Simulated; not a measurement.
# BiAgCs2Cl6, PBE: a self-consistent calculation at fixed positions

Program: an electronic-structure code (development build), plane waves with its own PAW datasets. The cell is a known structure type with other elements put in, then strained and with its atoms displaced. It was generated, and needn't be a real material.

## Input

Lengths are in Å, energies in eV and positions fractional. Keys for the starting density, mixing and convergence are left out.

```yaml
crystal:
  lattice:
    - [0.075173, 5.398935, 5.362473]
    - [5.54564, -0.072405, 5.510051]
    - [5.421669, 5.422542, 0.051567]
  atoms:
    - { symbol: Bi, position: [0.995959, 0.001, 0.002426] }
    - { symbol: Ag, position: [0.494589, 0.507281, 0.499672] }
    - { symbol: Cs, position: [0.252256, 0.250028, 0.249695] }
    - { symbol: Cs, position: [0.721497, 0.754965, 0.757504] }
    - { symbol: Cl, position: [0.265254, 0.747629, 0.230964] }
    - { symbol: Cl, position: [0.248236, 0.749442, 0.735795] }
    - { symbol: Cl, position: [0.751799, 0.27732, 0.72697] }
    - { symbol: Cl, position: [0.759978, 0.263013, 0.250001] }
    - { symbol: Cl, position: [0.26007, 0.226161, 0.775364] }
    - { symbol: Cl, position: [0.751498, 0.782206, 0.238707] }
kpoints:
  mp_grid: { grid: [3, 3, 3], shift: [0.5, 0.5, 0.0] }
magnetization:
  spin_polarized: false
scf:
  occupations: { method: gaussian, width: 0.0191 }
  lower_state_search: "off"
hamiltonian:
  pseudopotentials: { kind: paw }
  xc: pbe
basis:
  ecutwfc: 420
```

## Result

- Free energy: -37818.9163 eV per cell, -3781.8916 eV per atom (its zero depends on the PAW datasets)
- Energy extrapolated to zero smearing: -37818.9163 eV per cell
- Valence electrons: 94
- k-points at the start of the run: 14
- Spin: not polarised

Electrons near each atom are the smooth valence density's integral over a sphere (radii in Å: Bi 1.40, Ag 1.40, Cs 1.40, Cl 1.28). The spheres may overlap, only waves up to 11 Å⁻¹ are summed, and the values aren't ionic charges.

| Atom | Electrons |
|---|---|
| Bi 1 | 12.60 |
| Ag 2 | 17.88 |
| Cs 3 | 6.67 |
| Cs 4 | 6.68 |
| Cl 5 | 6.20 |
| Cl 6 | 6.20 |
| Cl 7 | 6.20 |
| Cl 8 | 6.19 |
| Cl 9 | 6.22 |
| Cl 10 | 6.24 |

Long-wave Fourier components of the smooth valence density, as the integral over the cell of the density times exp(-iG·r), in electrons:

| h k l | d, Å | Re | Im |
|---|---|---|---|
| 0 1 0 | 6.407 | -3.93 | 0.70 |
| 1 1 1 | 6.295 | -4.53 | 0.21 |
| 0 0 1 | 6.215 | -3.63 | -0.26 |
| 1 0 0 | 6.179 | -6.33 | -0.37 |
| 1 0 1 | 5.446 | 27.4 | -1.64 |
| 0 1 1 | 5.443 | 27.4 | -0.76 |
| 1 1 0 | 5.407 | 27.5 | -2.35 |
| 1 2 1 | 3.908 | 24.3 | 0.47 |
| 0 1 -1 | 3.871 | 24.5 | 0.46 |
| 1 -1 0 | 3.866 | 23.6 | 1.89 |
| 1 1 2 | 3.834 | 23.8 | -2.89 |
| 2 1 1 | 3.804 | 23.3 | 3.14 |
| 1 0 -1 | 3.768 | 23.2 | 0.63 |
| 0 2 1 | 3.327 | -3.71 | 0.80 |

This state isn't known to be the ground state.
